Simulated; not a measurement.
# Hg3Tl, a composed functional: a self-consistent calculation at fixed positions

Program: an electronic-structure code (development build), plane waves with its own PAW datasets. The cell matches entry 1523185 of the Crystallography Open Database, at 1.035 times its volume per atom.

## Input

Lengths are in Å, energies in eV and positions fractional. Keys for the starting density, mixing and convergence are left out.

```yaml
crystal:
  lattice:
    - [4.67796, 0.0, 0.0]
    - [0.0, 4.67796, 0.0]
    - [0.0, 0.0, 4.67796]
  atoms:
    - { symbol: Hg, position: [0.0, 0.5, 0.5] }
    - { symbol: Hg, position: [0.5, 0.0, 0.5] }
    - { symbol: Hg, position: [0.5, 0.5, 0.0] }
    - { symbol: Tl, position: [0.0, 0.0, 0.0] }
kpoints:
  mp_grid: { grid: [2, 2, 2], shift: [0, 0, 0] }
magnetization:
  spin_polarized: false
scf:
  occupations: { method: fermi_dirac }
hamiltonian:
  pseudopotentials: { kind: paw }
  xc: { exchange: pbesol, correlation: pbesol, exx: { coeff: 0.357 } }
basis:
  ecutwfc: 420
```

## Result

The hybrid ran on the mesh above. Its free energy and density were then corrected to a 4×4×4 mesh, by adding the change that a PBEsol run showed between the two meshes.

- Free energy: -52533.8770 eV per cell, -13133.4693 eV per atom (its zero depends on the PAW datasets)
- Valence electrons: 73
- k-points at the start of the run: 4
- Spin: not polarised

Electrons near each atom are the smooth valence density's integral over a sphere (radii in Å: Hg 1.40, Tl 1.40). The spheres may overlap, only waves up to 11 Å⁻¹ are summed, and the values aren't ionic charges.

| Atom | Electrons |
|---|---|
| Hg 1 | 18.52 |
| Hg 2 | 18.52 |
| Hg 3 | 18.52 |
| Tl 4 | 11.22 |

Long-wave Fourier components of the smooth valence density, as its integral over the cell times exp(-iG·r), in electrons:

| h k l | d, Å | Re | Im |
|---|---|---|---|
| 0 0 1 | 4.678 | -6.53 | 0.00 |
| 0 1 0 | 4.678 | -6.53 | 0.00 |
| 1 0 0 | 4.678 | -6.53 | 0.00 |
| 0 1 1 | 3.308 | -5.88 | 0.00 |
| 0 1 -1 | 3.308 | -5.88 | 0.00 |
| 1 0 1 | 3.308 | -5.88 | 0.00 |
| 1 0 -1 | 3.308 | -5.88 | 0.00 |
| 1 1 0 | 3.308 | -5.88 | 0.00 |
| 1 -1 0 | 3.308 | -5.88 | 0.00 |
| 1 1 1 | 2.701 | 40.2 | 0.00 |
| 1 1 -1 | 2.701 | 40.2 | 0.00 |
| 1 -1 1 | 2.701 | 40.2 | 0.00 |
| 1 -1 -1 | 2.701 | 40.2 | 0.00 |
| 0 0 2 | 2.339 | 34.2 | 0.00 |

This state isn't known to be the ground state.
